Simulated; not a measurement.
# Ti4C2Sb2, r2SCAN: a self-consistent calculation at fixed positions

Program: an electronic-structure code (development build), plane waves with its own PAW datasets. The cell is a known structure type with other elements put in, then strained and with its atoms displaced. It was generated, and needn't be a real material.

## Input

Lengths are in Å, energies in eV and positions fractional. Keys for the starting density, mixing and convergence are left out.

```yaml
crystal:
  lattice:
    - [1.591494, 2.879025, -0.002555]
    - [-1.732082, 2.960194, -0.073888]
    - [0.248889, -0.15399, 12.036698]
  atoms:
    - { symbol: Ti, position: [0.361477, 0.330976, 0.112537] }
    - { symbol: Ti, position: [0.630909, 0.597474, 0.597304] }
    - { symbol: Ti, position: [0.303361, 0.325606, 0.392553] }
    - { symbol: Ti, position: [0.610184, 0.666133, 0.893741] }
    - { symbol: C, position: [0.972027, 0.013447, 0.992153] }
    - { symbol: C, position: [0.016294, 0.987934, 0.494486] }
    - { symbol: Sb, position: [0.640845, 0.665316, 0.257016] }
    - { symbol: Sb, position: [0.335305, 0.32212, 0.750842] }
kpoints:
  mp_grid: { grid: [6, 6, 2], shift: [0.5, 0.0, 0.0] }
magnetization:
  spin_polarized: false
scf:
  occupations: { method: fermi_dirac }
  lower_state_search: "off"
hamiltonian:
  pseudopotentials: { kind: paw }
  xc: r2scan
basis:
  ecutwfc: 500
```

## Result

- Free energy: -23521.4168 eV per cell, -2940.1771 eV per atom (its zero depends on the PAW datasets)
- Energy extrapolated to zero smearing: -23521.3455 eV per cell
- Valence electrons: 86
- k-points at the start of the run: 36
- Spin: not polarised

Electrons near each atom are the smooth valence density's integral over a sphere (radii in Å: Ti 1.40, C 1.06, Sb 1.40). The spheres may overlap, only waves up to 11 Å⁻¹ are summed, and the values aren't ionic charges.

| Atom | Electrons |
|---|---|
| Ti 1 | 11.06 |
| Ti 2 | 11.14 |
| Ti 3 | 11.31 |
| Ti 4 | 11.23 |
| C 5 | 3.65 |
| C 6 | 3.72 |
| Sb 7 | 13.79 |
| Sb 8 | 13.66 |

Long-wave Fourier components of the smooth valence density, as its integral over the cell times exp(-iG·r), in electrons:

| h k l | d, Å | Re | Im |
|---|---|---|---|
| 0 0 1 | 12.026 | -1.18 | -0.88 |
| 0 0 2 | 6.013 | -8.79 | 2.10 |
| 0 0 3 | 4.009 | -0.89 | 1.14 |
| 0 0 4 | 3.006 | -3.13 | -1.46 |
| 0 1 0 | 2.945 | -19.9 | -2.70 |
| 1 1 0 | 2.916 | -10.8 | -3.01 |
| 0 1 -1 | 2.894 | 0.88 | 1.60 |
| 1 1 -1 | 2.850 | -0.21 | -0.88 |
| 0 1 1 | 2.829 | 3.11 | 0.34 |
| 1 0 0 | 2.827 | -22.1 | -2.94 |
| 1 1 1 | 2.818 | 0.82 | 4.64 |
| 1 0 1 | 2.766 | -1.14 | 0.09 |
| 1 0 -1 | 2.738 | -2.32 | 1.29 |
| 0 1 -2 | 2.698 | 10.6 | -1.29 |

This state isn't known to be the ground state.
